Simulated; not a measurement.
# Cu2Au6, r2SCAN: a self-consistent calculation at fixed positions

Program: an electronic-structure code (development build), plane waves with its own PAW datasets. The cell is strained, with displaced atoms. It was generated, and needn't be a real material.

## Input

Lengths are in Å, energies in eV and positions fractional. Keys for the starting density, mixing and convergence are left out.

```yaml
crystal:
  lattice:
    - [4.046711, 0.122127, -4.043615]
    - [0.032019, 4.127403, -0.090108]
    - [3.95043, -0.058089, 3.947334]
  atoms:
    - { symbol: Cu, position: [0.023141, 0.018873, 0.069404] }
    - { symbol: Cu, position: [0.545794, 0.039494, 0.463771] }
    - { symbol: Au, position: [0.254951, 0.577228, 0.738291] }
    - { symbol: Au, position: [0.766564, 0.47369, 0.231247] }
    - { symbol: Au, position: [0.963521, 0.973357, 0.453802] }
    - { symbol: Au, position: [0.531065, 0.958895, 0.961941] }
    - { symbol: Au, position: [0.276973, 0.494103, 0.31461] }
    - { symbol: Au, position: [0.764901, 0.440603, 0.735275] }
kpoints:
  mp_grid: { grid: [3, 5, 3], shift: [0.5, 0.0, 0.0] }
magnetization:
  spin_polarized: false
scf:
  occupations: { method: fermi_dirac }
  lower_state_search: "off"
hamiltonian:
  pseudopotentials: { kind: paw }
  xc: r2scan
basis:
  ecutwfc: 500
```

## Result

- Free energy: -92240.9710 eV per cell, -11530.1214 eV per atom (its zero depends on the PAW datasets)
- Energy extrapolated to zero smearing: -92240.9192 eV per cell
- Valence electrons: 152
- k-points at the start of the run: 23
- Spin: not polarised

Electrons near each atom are the smooth valence density's integral over a sphere (radii in Å: Cu 1.40, Au 1.40). The spheres may overlap, only waves up to 11 Å⁻¹ are summed, and the values aren't ionic charges.

| Atom | Electrons |
|---|---|
| Cu 1 | 18.78 |
| Cu 2 | 18.69 |
| Au 3 | 18.02 |
| Au 4 | 18.06 |
| Au 5 | 18.23 |
| Au 6 | 17.88 |
| Au 7 | 18.04 |
| Au 8 | 17.96 |

Long-wave Fourier components of the smooth valence density, as its integral over the cell times exp(-iG·r), in electrons:

| h k l | d, Å | Re | Im |
|---|---|---|---|
| 1 0 0 | 5.717 | 0.36 | 9.43 |
| 0 0 1 | 5.584 | -8.19 | -10.7 |
| 0 1 0 | 4.124 | 5.18 | -1.28 |
| 1 0 1 | 3.997 | 5.27 | -9.00 |
| 1 0 -1 | 3.992 | 2.11 | 8.92 |
| 1 1 0 | 3.414 | 13.2 | 6.79 |
| 0 1 -1 | 3.350 | 10.4 | 12.4 |
| 0 1 1 | 3.285 | -0.86 | -6.18 |
| 1 -1 0 | 3.280 | -10.7 | 6.79 |
| 1 1 -1 | 2.933 | 0.53 | -19.0 |
| 1 1 1 | 2.892 | 3.92 | -23.1 |
| 2 0 0 | 2.858 | 2.28 | -2.31 |
| 1 -1 1 | 2.849 | 4.14 | -19.7 |
| 1 -1 -1 | 2.807 | 7.65 | 15.1 |

This state isn't known to be the ground state.
